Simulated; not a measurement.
# ReF6Rb2, a composed functional: a self-consistent calculation at fixed positions

Program: an electronic-structure code (development build), plane waves with its own PAW datasets. The cell is a slab in vacuum. It was generated, and needn't be a real material.

## Input

Lengths are in Å, energies in eV and positions fractional. Keys for the starting density, mixing and convergence are left out.

```yaml
crystal:
  lattice:
    - [6.143741, 0.0, 0.0]
    - [3.384355, -7.249115, 0.0]
    - [0.0, 0.0, 19.41905045]
  atoms:
    - { symbol: Re, position: [0.196018, 0.628182, 0.55449426] }
    - { symbol: F, position: [0.412631, 0.645562, 0.48244633] }
    - { symbol: F, position: [0.010412, 0.901211, 0.5622855] }
    - { symbol: F, position: [0.944233, 0.659033, 0.47225072] }
    - { symbol: F, position: [0.206769, 0.084609, 0.44629375] }
    - { symbol: F, position: [0.298994, 0.362312, 0.52820817] }
    - { symbol: F, position: [0.690267, 0.093127, 0.4377145] }
    - { symbol: Rb, position: [0.46572, 0.977906, 0.55319942] }
    - { symbol: Rb, position: [0.806317, 0.347167, 0.54607869] }
kpoints:
  mp_grid: { grid: [3, 3, 1], shift: [0.5, 0.0, 0.0] }
magnetization:
  spin_polarized: false
scf:
  occupations: { method: methfessel_paxton, width: 0.0418 }
  lower_state_search: "off"
hamiltonian:
  pseudopotentials: { kind: paw }
  xc:
    exchange: { pbe: { weight: 1.0, kappa: 1.13, mu: 0.271 } }
    correlation: pbe
efield:
  axis: 3
  dipole_correction: true
basis:
  ecutwfc: 420
```

## Result

- Free energy: -22439.3122 eV per cell, -2493.2569 eV per atom (its zero depends on the PAW datasets)
- Energy extrapolated to zero smearing: -22439.3088 eV per cell
- Valence electrons: 75
- k-points at the start of the run: 5
- Spin: not polarised

Electrons near each atom are the smooth valence density's integral over a sphere (radii in Å: Re 1.40, F 0.96, Rb 1.40). The spheres may overlap, only waves up to 11 Å⁻¹ are summed, and the values aren't ionic charges.

| Atom | Electrons |
|---|---|
| Re 1 | 13.43 |
| F 2 | 6.62 |
| F 3 | 6.67 |
| F 4 | 6.55 |
| F 5 | 6.51 |
| F 6 | 6.66 |
| F 7 | 6.45 |
| Rb 8 | 7.46 |
| Rb 9 | 7.44 |

Long-wave Fourier components of the smooth valence density, as its integral over the cell times exp(-iG·r), in electrons:

| h k l | d, Å | Re | Im |
|---|---|---|---|
| 0 0 1 | 19.419 | -70.7 | 6.82 |
| 0 0 2 | 9.710 | 58.6 | -12.0 |
| 0 1 0 | 7.249 | -0.85 | 6.87 |
| 0 1 1 | 6.791 | -1.85 | -10.2 |
| 0 1 -1 | 6.791 | 4.90 | -2.99 |
| 0 0 3 | 6.473 | -41.7 | 14.4 |
| 0 1 2 | 5.809 | 2.33 | 12.3 |
| 0 1 -2 | 5.809 | -9.18 | -0.65 |
| 1 1 0 | 5.742 | 5.65 | 13.8 |
| 1 0 0 | 5.567 | 4.24 | -14.7 |
| 1 1 1 | 5.506 | -7.99 | -10.2 |
| 1 1 -1 | 5.506 | -2.21 | -15.6 |
| 1 0 1 | 5.351 | 0.24 | 15.9 |
| 1 0 -1 | 5.351 | -7.88 | 12.2 |

This state isn't known to be the ground state.
